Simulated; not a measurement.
# Ni2TiGa, r2SCAN: a self-consistent calculation at fixed positions

Program: an electronic-structure code (development build), plane waves with its own PAW datasets. The cell is a known structure type with other elements put in, at an estimated volume. It was generated, and needn't be a real material.

## Input

Lengths are in Å, energies in eV and positions fractional. Keys for the starting density, mixing and convergence are left out.

```yaml
crystal:
  lattice:
    - [0.0, 2.948319, 2.948319]
    - [2.948319, 0.0, 2.948319]
    - [2.948319, 2.948319, 0.0]
  atoms:
    - { symbol: Ni, position: [0.25, 0.25, 0.25] }
    - { symbol: Ni, position: [0.75, 0.75, 0.75] }
    - { symbol: Ti, position: [0.5, 0.5, 0.5] }
    - { symbol: Ga, position: [0.0, 0.0, 0.0] }
kpoints:
  mp_grid: { grid: [5, 5, 5], shift: [0.0, 0.0, 0.0] }
magnetization:
  spin_polarized: false
scf:
  occupations: { method: methfessel_paxton, width: 0.1111 }
  lower_state_search: "off"
hamiltonian:
  pseudopotentials: { kind: paw }
  xc: r2scan
basis:
  ecutwfc: 500
```

## Result

- Free energy: -17987.4131 eV per cell, -4496.8533 eV per atom (its zero depends on the PAW datasets)
- Energy extrapolated to zero smearing: -17987.4130 eV per cell
- Valence electrons: 61
- k-points at the start of the run: 10
- Spin: not polarised

Electrons near each atom are the smooth valence density's integral over a sphere (radii in Å: Ni 1.38, Ti 1.40, Ga 1.40). The spheres may overlap, only waves up to 11 Å⁻¹ are summed, and the values aren't ionic charges.

| Atom | Electrons |
|---|---|
| Ni 1 | 17.98 |
| Ni 2 | 17.98 |
| Ti 3 | 11.23 |
| Ga 4 | 12.50 |

Long-wave Fourier components of the smooth valence density, as its integral over the cell times exp(-iG·r), in electrons:

| h k l | d, Å | Re | Im |
|---|---|---|---|
| 0 0 1 | 3.404 | 1.74 | 0.00 |
| 0 1 0 | 3.404 | 1.74 | 0.00 |
| 1 0 0 | 3.404 | 1.74 | 0.00 |
| 1 1 1 | 3.404 | 1.74 | 0.00 |
| 0 1 1 | 2.948 | -10.9 | 0.00 |
| 1 0 1 | 2.948 | -10.9 | 0.00 |
| 1 1 0 | 2.948 | -10.9 | 0.00 |
| 0 1 -1 | 2.085 | 33.8 | 0.00 |
| 1 0 -1 | 2.085 | 33.8 | 0.00 |
| 1 1 2 | 2.085 | 33.8 | 0.00 |
| 1 2 1 | 2.085 | 33.8 | 0.00 |
| 1 -1 0 | 2.085 | 33.8 | 0.00 |
| 2 1 1 | 2.085 | 33.8 | 0.00 |
| 0 1 2 | 1.778 | 2.24 | 0.00 |

This state isn't known to be the ground state.
